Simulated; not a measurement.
# Pt4Eu2, a composed functional +U: a self-consistent calculation at fixed positions

Program: an electronic-structure code (development build), plane waves with its own PAW datasets. The cell is a known structure type with other elements put in, then strained and with its atoms displaced. It was generated, and needn't be a real material.

## Input

Lengths are in Å, energies in eV and positions fractional. Keys for the starting density, mixing and convergence are left out.

```yaml
crystal:
  lattice:
    - [-0.03487, 4.047922, 4.065926]
    - [4.063526, 0.002771, 4.028285]
    - [4.045961, 3.992715, 0.020336]
  atoms:
    - { symbol: Pt, position: [0.516495, 0.681995, 0.623628] }
    - { symbol: Pt, position: [0.166084, 0.607476, 0.593708] }
    - { symbol: Pt, position: [0.597226, 0.632887, 0.149457] }
    - { symbol: Pt, position: [0.616325, 0.103301, 0.593645] }
    - { symbol: Eu, position: [0.071785, 0.983481, 0.970362] }
    - { symbol: Eu, position: [0.254103, 0.280653, 0.236282] }
kpoints:
  mp_grid: { grid: [4, 4, 4], shift: [0.0, 0.0, 0.0] }
magnetization:
  spin_polarized: false
scf:
  occupations: { method: fermi_dirac }
hamiltonian:
  pseudopotentials: { kind: paw }
  xc: { exchange: r2scan, correlation: pbe }
  hubbard:
    projectors: all-electron-ortho-atomic
    sites: [{ species: Eu, l: f, u_eff: 5.53 }]
basis:
  ecutwfc: 500
```

## Result

- Free energy: -67685.1506 eV per cell, -11280.8584 eV per atom (its zero depends on the PAW datasets)
- Energy extrapolated to zero smearing: -67685.1030 eV per cell
- Valence electrons: 106
- k-points at the start of the run: 36
- Spin: not polarised

Electrons near each atom are the smooth valence density's integral over a sphere (radii in Å: Pt 1.40, Eu 1.40). The spheres may overlap, only waves up to 11 Å⁻¹ are summed, and the values aren't ionic charges.

| Atom | Electrons |
|---|---|
| Pt 1 | 17.22 |
| Pt 2 | 17.16 |
| Pt 3 | 17.01 |
| Pt 4 | 16.96 |
| Eu 5 | 14.62 |
| Eu 6 | 14.54 |

Eigenvalues of the Hubbard occupation matrices (for one spin):

- Eu 5 4f: 0.01 0.01 0.01 0.02 1.00 1.00 1.00
- Eu 6 4f: 0.01 0.01 0.01 0.02 1.00 1.00 1.00

Long-wave Fourier components of the smooth valence density, as its integral over the cell times exp(-iG·r), in electrons:

| h k l | d, Å | Re | Im |
|---|---|---|---|
| 1 0 0 | 4.717 | -18.8 | -11.5 |
| 1 1 1 | 4.663 | -5.18 | -10.5 |
| 0 1 0 | 4.659 | -5.22 | 13.1 |
| 0 0 1 | 4.632 | -12.2 | 4.26 |
| 0 1 1 | 4.072 | -2.76 | 5.16 |
| 1 1 0 | 4.037 | 4.95 | -1.03 |
| 1 0 1 | 4.018 | 12.1 | -0.31 |
| 1 -1 0 | 2.879 | 11.8 | 12.6 |
| 1 0 -1 | 2.873 | 15.4 | -0.17 |
| 2 1 1 | 2.869 | 20.3 | -7.48 |
| 1 2 1 | 2.861 | 18.6 | -7.48 |
| 1 1 2 | 2.842 | 16.5 | 6.45 |
| 0 1 -1 | 2.828 | 16.7 | -8.13 |
| 1 -1 -1 | 2.465 | 26.9 | 8.36 |

This state isn't known to be the ground state.
